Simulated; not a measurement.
# O2La2I2Si2DyAu2, r2SCAN: a self-consistent calculation at fixed positions

Program: an electronic-structure code (development build), plane waves with its own PAW datasets. The cell is a stack of two films. It was generated, and needn't be a real material.

## Input

Lengths are in Å, energies in eV and positions fractional. Keys for the starting density, mixing and convergence are left out.

```yaml
crystal:
  lattice:
    - [4.450641, -0.018378, -0.06526]
    - [0.018378, -4.239397, 0.034285]
    - [-0.20689, -0.108691, 13.86622]
  atoms:
    - { symbol: O, position: [0.74358, 0.164441, 0.296312] }
    - { symbol: O, position: [0.211199, 0.577858, 0.279353] }
    - { symbol: La, position: [0.717703, 0.633115, 0.397645] }
    - { symbol: La, position: [0.182913, 0.109756, 0.185951] }
    - { symbol: I, position: [0.762984, 0.650235, 0.079474] }
    - { symbol: I, position: [0.266795, 0.156703, 0.518071] }
    - { symbol: Si, position: [0.210278, 0.016343, 0.747654] }
    - { symbol: Si, position: [0.702705, 0.499548, 0.917606] }
    - { symbol: Dy, position: [0.67751, 0.433689, 0.663944] }
    - { symbol: Au, position: [0.214493, 0.535905, 0.854085] }
    - { symbol: Au, position: [0.792575, 0.966578, 0.815482] }
kpoints:
  mp_grid: { grid: [4, 4, 2], shift: [0.5, 0.0, 0.5] }
magnetization:
  spin_polarized: false
scf:
  occupations: { method: fermi_dirac, width: 0.01 }
  lower_state_search: standard
hamiltonian:
  pseudopotentials: { kind: paw }
  xc: r2scan
basis:
  ecutwfc: 500
```

## Result

- Free energy: -66948.2759 eV per cell, -6086.2069 eV per atom (its zero depends on the PAW datasets)
- Energy extrapolated to zero smearing: -66948.2709 eV per cell
- Valence electrons: 134
- k-points at the start of the run: 16
- Spin: not polarised

Electrons near each atom are the smooth valence density's integral over a sphere (radii in Å: O 0.95, La 1.40, I 1.40, Si 1.40, Dy 1.40, Au 1.40). The spheres may overlap, only waves up to 11 Å⁻¹ are summed, and the values aren't ionic charges.

| Atom | Electrons |
|---|---|
| O 1 | 5.59 |
| O 2 | 5.59 |
| La 3 | 8.08 |
| La 4 | 8.13 |
| I 5 | 15.30 |
| I 6 | 15.18 |
| Si 7 | 3.85 |
| Si 8 | 3.80 |
| Dy 9 | 17.88 |
| Au 10 | 18.15 |
| Au 11 | 18.31 |

Long-wave Fourier components of the smooth valence density, as its integral over the cell times exp(-iG·r), in electrons:

| h k l | d, Å | Re | Im |
|---|---|---|---|
| 0 0 1 | 13.860 | 2.98 | 20.7 |
| 0 0 2 | 6.930 | -17.2 | 7.42 |
| 0 0 3 | 4.620 | -20.8 | -2.76 |
| 1 0 0 | 4.449 | 2.43 | 14.4 |
| 1 0 -1 | 4.273 | 17.1 | 10.5 |
| 0 1 0 | 4.239 | -15.8 | -1.91 |
| 1 0 1 | 4.200 | 4.24 | 4.94 |
| 0 1 1 | 4.072 | -2.35 | 16.9 |
| 0 1 -1 | 4.035 | -9.22 | 25.8 |
| 1 0 -2 | 3.796 | -15.5 | -16.9 |
| 1 0 2 | 3.694 | 6.41 | -1.10 |
| 0 1 2 | 3.642 | -10.0 | 5.42 |
| 0 1 -2 | 3.590 | 7.67 | -4.18 |
| 0 0 4 | 3.465 | -12.3 | -21.9 |

This state isn't known to be the ground state.
